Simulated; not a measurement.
# MgCl2O2H4, PBE: a self-consistent calculation at fixed positions

Program: an electronic-structure code (development build), plane waves with its own PAW datasets. The cell matches entry 2102790 of the Crystallography Open Database, at 1.018 times its volume per atom.

## Input

Lengths are in Å, energies in eV and positions fractional. Keys for the starting density, mixing and convergence are left out.

```yaml
crystal:
  lattice:
    - [3.736625, 4.312973, 0.0]
    - [3.736625, -4.312973, 0.0]
    - [0.547965, 0.0, -3.631829]
  atoms:
    - { symbol: Mg, position: [0.0, 0.0, 0.0] }
    - { symbol: Cl, position: [0.23723, 0.23723, 0.4412] }
    - { symbol: Cl, position: [0.76277, 0.76277, 0.5588] }
    - { symbol: O, position: [0.2342, 0.7658, 0.0] }
    - { symbol: O, position: [0.7658, 0.2342, 0.0] }
    - { symbol: H, position: [0.40955, 0.80195, 0.977] }
    - { symbol: H, position: [0.19805, 0.59045, 0.023] }
    - { symbol: H, position: [0.59045, 0.19805, 0.023] }
    - { symbol: H, position: [0.80195, 0.40955, 0.977] }
kpoints:
  mp_grid: { grid: [3, 3, 5], shift: [0.5, 0.5, 0.0] }
magnetization:
  spin_polarized: false
scf:
  occupations: { method: fermi_dirac }
  lower_state_search: "off"
hamiltonian:
  pseudopotentials: { kind: paw }
  xc: pbe
basis:
  ecutwfc: 420
```

## Result

- Free energy: -5287.8621 eV per cell, -587.5402 eV per atom (its zero depends on the PAW datasets)
- Energy extrapolated to zero smearing: -5287.8621 eV per cell
- Valence electrons: 40
- k-points at the start of the run: 16
- Spin: not polarised

Electrons near each atom are the smooth valence density's integral over a sphere (radii in Å: Mg 1.40, Cl 1.28, O 0.95, H 0.66). The spheres may overlap, only waves up to 11 Å⁻¹ are summed, and the values aren't ionic charges.

| Atom | Electrons |
|---|---|
| Mg 1 | 9.25 |
| Cl 2 | 6.26 |
| Cl 3 | 6.26 |
| O 4 | 6.00 |
| O 5 | 6.00 |
| H 6 | 0.99 |
| H 7 | 0.99 |
| H 8 | 0.99 |
| H 9 | 0.99 |

Long-wave Fourier components of the smooth valence density, as its integral over the cell times exp(-iG·r), in electrons:

| h k l | d, Å | Re | Im |
|---|---|---|---|
| 0 1 0 | 5.612 | 9.91 | 0.00 |
| 1 0 0 | 5.612 | 9.91 | 0.00 |
| 1 -1 0 | 4.313 | 5.79 | 0.00 |
| 1 1 0 | 3.695 | 9.54 | 0.00 |
| 0 0 1 | 3.632 | 11.3 | 0.00 |
| 0 1 1 | 3.220 | 4.18 | 0.00 |
| 1 0 1 | 3.220 | 4.18 | 0.00 |
| 0 1 -1 | 2.903 | 9.35 | 0.00 |
| 1 0 -1 | 2.903 | 9.35 | 0.00 |
| 1 1 1 | 2.808 | 21.8 | 0.00 |
| 0 2 0 | 2.806 | -8.42 | 0.00 |
| 2 0 0 | 2.806 | -8.42 | 0.00 |
| 1 -1 1 | 2.778 | -8.73 | 0.00 |
| 1 -1 -1 | 2.778 | -8.73 | 0.00 |

This state isn't known to be the ground state.
